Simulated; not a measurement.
# K2ScF6Na, r2SCAN: a self-consistent calculation at fixed positions

Program: an electronic-structure code (development build), plane waves with its own PAW datasets. The cell is strained, with displaced atoms. It was generated, and needn't be a real material.

## Input

Lengths are in Å, energies in eV and positions fractional. Keys for the starting density, mixing and convergence are left out.

```yaml
crystal:
  lattice:
    - [0.090348, 4.120636, 4.119603]
    - [4.301852, 0.045565, 4.164386]
    - [4.328874, 4.192442, 0.018542]
  atoms:
    - { symbol: K, position: [0.267654, 0.277044, 0.220204] }
    - { symbol: K, position: [0.745838, 0.738089, 0.77005] }
    - { symbol: Sc, position: [0.994783, 0.016205, 0.025822] }
    - { symbol: F, position: [0.749187, 0.222512, 0.226292] }
    - { symbol: F, position: [0.221274, 0.777013, 0.23661] }
    - { symbol: F, position: [0.266829, 0.734615, 0.759314] }
    - { symbol: F, position: [0.741104, 0.241436, 0.764385] }
    - { symbol: F, position: [0.244347, 0.23361, 0.739621] }
    - { symbol: F, position: [0.779071, 0.741058, 0.22418] }
    - { symbol: Na, position: [0.545014, 0.50026, 0.474284] }
kpoints:
  mp_grid: { grid: [4, 4, 4], shift: [0.0, 0.0, 0.5] }
magnetization:
  spin_polarized: false
scf:
  occupations: { method: fermi_dirac, width: 0.1311 }
  lower_state_search: "off"
hamiltonian:
  pseudopotentials: { kind: paw }
  xc: r2scan
basis:
  ecutwfc: 500
```

## Result

- Free energy: -11589.6242 eV per cell, -1158.9624 eV per atom (its zero depends on the PAW datasets)
- Energy extrapolated to zero smearing: -11589.6242 eV per cell
- Valence electrons: 80
- k-points at the start of the run: 32
- Spin: not polarised

Electrons near each atom are the smooth valence density's integral over a sphere (radii in Å: K 1.40, Sc 1.40, F 0.96, Na 1.40). The spheres may overlap, only waves up to 11 Å⁻¹ are summed, and the values aren't ionic charges.

| Atom | Electrons |
|---|---|
| K 1 | 7.83 |
| K 2 | 7.81 |
| Sc 3 | 10.94 |
| F 4 | 6.84 |
| F 5 | 6.81 |
| F 6 | 6.72 |
| F 7 | 6.75 |
| F 8 | 6.76 |
| F 9 | 6.77 |
| Na 10 | 8.80 |

Long-wave Fourier components of the smooth valence density, as its integral over the cell times exp(-iG·r), in electrons:

| h k l | d, Å | Re | Im |
|---|---|---|---|
| 1 1 1 | 4.881 | 5.02 | -0.25 |
| 0 0 1 | 4.854 | 5.83 | -2.18 |
| 0 1 0 | 4.813 | 1.08 | -0.66 |
| 1 0 0 | 4.745 | 1.38 | 2.43 |
| 0 1 1 | 4.269 | 14.9 | -1.21 |
| 1 0 1 | 4.133 | 15.1 | -2.74 |
| 1 1 0 | 4.132 | 15.0 | 0.25 |
| 1 1 2 | 3.011 | 11.9 | -2.33 |
| 1 2 1 | 2.992 | 12.3 | -9.00 |
| 1 0 -1 | 2.947 | 11.0 | 2.08 |
| 0 1 -1 | 2.932 | 11.4 | 0.51 |
| 1 -1 0 | 2.928 | 11.7 | -2.51 |
| 2 1 1 | 2.912 | 10.9 | -6.40 |
| 1 2 2 | 2.588 | -3.92 | -3.74 |

This state isn't known to be the ground state.
